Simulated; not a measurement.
# Sr4H4Br4, PBE: a self-consistent calculation at fixed positions

Program: an electronic-structure code (development build), plane waves with its own PAW datasets. The cell is disordered. It was generated, and needn't be a real material.

## Input

Lengths are in Å, energies in eV and positions fractional. Keys for the starting density, mixing and convergence are left out.

```yaml
crystal:
  lattice:
    - [6.251688, -0.824595, -0.519471]
    - [0.117714, 6.94275, 0.827546]
    - [-0.670002, -1.404372, 6.792035]
  atoms:
    - { symbol: Sr, position: [0.437056, 0.88383, 0.008908] }
    - { symbol: Sr, position: [0.574278, 0.430705, 0.758403] }
    - { symbol: Sr, position: [0.036485, 0.118997, 0.697132] }
    - { symbol: Sr, position: [0.0753, 0.613289, 0.56458] }
    - { symbol: H, position: [0.685527, 0.444551, 0.414739] }
    - { symbol: H, position: [0.26926, 0.365722, 0.367414] }
    - { symbol: H, position: [0.841003, 0.813456, 0.342991] }
    - { symbol: H, position: [0.696998, 0.111332, 0.856307] }
    - { symbol: Br, position: [0.034125, 0.03461, 0.228041] }
    - { symbol: Br, position: [0.751296, 0.293004, 0.166006] }
    - { symbol: Br, position: [0.530979, 0.696883, 0.405095] }
    - { symbol: Br, position: [0.141033, 0.449332, 0.071707] }
kpoints:
  mp_grid: { grid: [3, 3, 3], shift: [0.5, 0.0, 0.5] }
magnetization:
  spin_polarized: false
scf:
  occupations: { method: fermi_dirac }
  lower_state_search: "off"
hamiltonian:
  pseudopotentials: { kind: paw }
  xc: pbe
basis:
  ecutwfc: 420
```

## Result

- Free energy: -25374.4561 eV per cell, -2114.5380 eV per atom (its zero depends on the PAW datasets)
- Energy extrapolated to zero smearing: -25374.3496 eV per cell
- Valence electrons: 72
- k-points at the start of the run: 14
- Spin: not polarised

Electrons near each atom are the smooth valence density's integral over a sphere (radii in Å: Sr 1.40, H 0.66, Br 1.40). The spheres may overlap, only waves up to 11 Å⁻¹ are summed, and the values aren't ionic charges.

| Atom | Electrons |
|---|---|
| Sr 1 | 7.97 |
| Sr 2 | 8.02 |
| Sr 3 | 8.00 |
| Sr 4 | 8.04 |
| H 5 | 0.55 |
| H 6 | 0.55 |
| H 7 | 0.54 |
| H 8 | 0.61 |
| Br 9 | 6.07 |
| Br 10 | 6.13 |
| Br 11 | 6.06 |
| Br 12 | 6.06 |

Long-wave Fourier components of the smooth valence density, as the integral over the cell of the density times exp(-iG·r), in electrons:

| h k l | d, Å | Re | Im |
|---|---|---|---|
| 0 1 0 | 6.901 | -5.35 | -2.37 |
| 0 0 1 | 6.851 | 1.18 | 0.51 |
| 1 0 0 | 6.197 | 3.73 | -2.20 |
| 0 1 -1 | 5.144 | 3.52 | -2.94 |
| 1 0 -1 | 5.016 | -8.38 | -0.05 |
| 1 -1 0 | 4.962 | -1.42 | 6.32 |
| 0 1 1 | 4.622 | 9.28 | -9.23 |
| 1 1 0 | 4.325 | 10.2 | -8.86 |
| 1 0 1 | 4.267 | -5.37 | -1.58 |
| 1 -1 -1 | 4.123 | -13.1 | -0.78 |
| 1 1 -1 | 3.995 | -0.27 | -7.03 |
| 1 -1 1 | 3.922 | -3.14 | 6.18 |
| 0 2 0 | 3.450 | 5.72 | 0.34 |
| 0 0 2 | 3.426 | -2.24 | -7.87 |

This state isn't known to be the ground state.
